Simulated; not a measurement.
# Br4Nb2S4Se, PBE: a self-consistent calculation at fixed positions

Program: an electronic-structure code (development build), plane waves with its own PAW datasets. The cell is a crystal's, with a point defect. It was generated, and needn't be a real material.

## Input

Lengths are in Å, energies in eV and positions fractional. Keys for the starting density, mixing and convergence are left out.

```yaml
crystal:
  lattice:
    - [6.61077, -0.041173, 0.198737]
    - [3.341754, -5.749494, 0.073917]
    - [2.334862, -0.04444, -6.581989]
  atoms:
    - { symbol: Br, position: [0.413238, 0.585625, 0.269415] }
    - { symbol: Br, position: [0.990006, 0.587213, 0.785191] }
    - { symbol: Br, position: [0.574992, 0.427951, 0.755697] }
    - { symbol: Br, position: [0.019897, 0.388419, 0.228091] }
    - { symbol: Nb, position: [0.101129, 0.771579, 0.008277] }
    - { symbol: Nb, position: [0.876444, 0.279353, 0.014444] }
    - { symbol: S, position: [0.838378, 0.986855, 0.333321] }
    - { symbol: S, position: [0.105745, 0.012761, 0.672048] }
    - { symbol: S, position: [0.656393, 0.971981, 0.142816] }
    - { symbol: S, position: [0.337456, 0.000522, 0.868619] }
    - { symbol: Se, position: [0.297544, 0.270546, 0.483921] }
kpoints:
  mp_grid: { grid: [4, 3, 3], shift: [0.5, 0.5, 0.0] }
magnetization:
  spin_polarized: false
scf:
  occupations: { method: fermi_dirac }
  lower_state_search: "off"
hamiltonian:
  pseudopotentials: { kind: paw }
  xc: pbe
basis:
  ecutwfc: 420
```

## Result

- Free energy: -29317.5733 eV per cell, -2665.2339 eV per atom (its zero depends on the PAW datasets)
- Energy extrapolated to zero smearing: -29317.4886 eV per cell
- Valence electrons: 94
- k-points at the start of the run: 18
- Spin: not polarised

Electrons near each atom are the smooth valence density's integral over a sphere (radii in Å: Br 1.40, Nb 1.40, S 1.32, Se 1.40). The spheres may overlap, only waves up to 11 Å⁻¹ are summed, and the values aren't ionic charges.

| Atom | Electrons |
|---|---|
| Br 1 | 6.05 |
| Br 2 | 6.17 |
| Br 3 | 6.06 |
| Br 4 | 6.27 |
| Nb 5 | 11.32 |
| Nb 6 | 11.29 |
| S 7 | 5.40 |
| S 8 | 5.23 |
| S 9 | 5.39 |
| S 10 | 5.24 |
| Se 11 | 14.84 |

Long-wave Fourier components of the smooth valence density, as its integral over the cell times exp(-iG·r), in electrons:

| h k l | d, Å | Re | Im |
|---|---|---|---|
| 0 0 1 | 6.649 | 10.8 | -3.15 |
| 0 1 0 | 5.728 | -1.84 | -13.4 |
| 1 1 0 | 5.539 | 1.65 | 4.56 |
| 1 0 0 | 5.497 | 13.9 | -11.8 |
| 1 1 1 | 4.978 | 23.3 | -5.56 |
| 1 0 1 | 4.918 | 19.7 | 13.6 |
| 0 1 1 | 4.360 | 0.27 | 12.6 |
| 0 1 -1 | 4.320 | 3.08 | 13.5 |
| 1 1 -1 | 3.778 | 10.0 | -8.53 |
| 1 0 -1 | 3.778 | 9.89 | 12.0 |
| 0 0 2 | 3.325 | 9.15 | 1.93 |
| 1 2 0 | 3.278 | -8.96 | 13.1 |
| 1 1 2 | 3.273 | -5.49 | 0.78 |
| 2 1 1 | 3.256 | 0.66 | -9.02 |

This state isn't known to be the ground state.
